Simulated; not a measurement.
# Lu2N4C, r2SCAN: a self-consistent calculation at fixed positions

Program: an electronic-structure code (development build), plane waves with its own PAW datasets. The cell is a crystal's, with a point defect. It was generated, and needn't be a real material.

## Input

Lengths are in Å, energies in eV and positions fractional. Keys for the starting density, mixing and convergence are left out.

```yaml
crystal:
  lattice:
    - [3.54827, -0.00268, -0.010167]
    - [-1.776456, 3.093884, 0.01308]
    - [-0.029895, 0.027151, 10.469575]
  atoms:
    - { symbol: Lu, position: [0.977745, 0.017217, 0.496791] }
    - { symbol: Lu, position: [0.035594, 0.01441, 0.999342] }
    - { symbol: "N", position: [0.656718, 0.303792, 0.379784] }
    - { symbol: "N", position: [0.347804, 0.688078, 0.888451] }
    - { symbol: "N", position: [0.692693, 0.361981, 0.114428] }
    - { symbol: "N", position: [0.35427, 0.668386, 0.627111] }
    - { symbol: C, position: [0.341897, 0.67187, 0.735343] }
kpoints:
  mp_grid: { grid: [6, 6, 2], shift: [0.5, 0.0, 0.0] }
magnetization:
  spin_polarized: false
scf:
  occupations: { method: fermi_dirac, width: 0.0331 }
  lower_state_search: "off"
hamiltonian:
  pseudopotentials: { kind: paw }
  xc: r2scan
basis:
  ecutwfc: 500
```

## Result

- Free energy: -31277.7236 eV per cell, -4468.2462 eV per atom (its zero depends on the PAW datasets)
- Energy extrapolated to zero smearing: -31277.7109 eV per cell
- Valence electrons: 74
- k-points at the start of the run: 36
- Spin: not polarised

Electrons near each atom are the smooth valence density's integral over a sphere (radii in Å: Lu 1.40, N 1.02, C 1.06). The spheres may overlap, only waves up to 11 Å⁻¹ are summed, and the values aren't ionic charges.

| Atom | Electrons |
|---|---|
| Lu 1 | 22.93 |
| Lu 2 | 22.94 |
| N 3 | 4.54 |
| N 4 | 4.83 |
| N 5 | 4.51 |
| N 6 | 5.56 |
| C 7 | 4.74 |

Long-wave Fourier components of the smooth valence density, as its integral over the cell times exp(-iG·r), in electrons:

| h k l | d, Å | Re | Im |
|---|---|---|---|
| 0 0 1 | 10.469 | 0.15 | 3.22 |
| 0 0 2 | 5.235 | 41.3 | 0.62 |
| 0 0 3 | 3.490 | 1.78 | -3.50 |
| 0 1 0 | 3.092 | 27.2 | -1.11 |
| 1 -1 0 | 3.080 | 26.1 | 4.31 |
| 1 0 0 | 3.076 | 25.7 | -2.82 |
| 0 1 1 | 2.970 | -10.3 | -0.26 |
| 0 1 -1 | 2.962 | 9.30 | 1.94 |
| 1 -1 -1 | 2.961 | 9.77 | -5.97 |
| 1 0 -1 | 2.953 | -9.08 | -3.80 |
| 1 0 1 | 2.949 | 9.68 | -7.99 |
| 1 -1 1 | 2.949 | -9.13 | -7.81 |
| 0 1 2 | 2.669 | 33.2 | -2.74 |
| 1 -1 -2 | 2.663 | 31.3 | -0.18 |

This state isn't known to be the ground state.
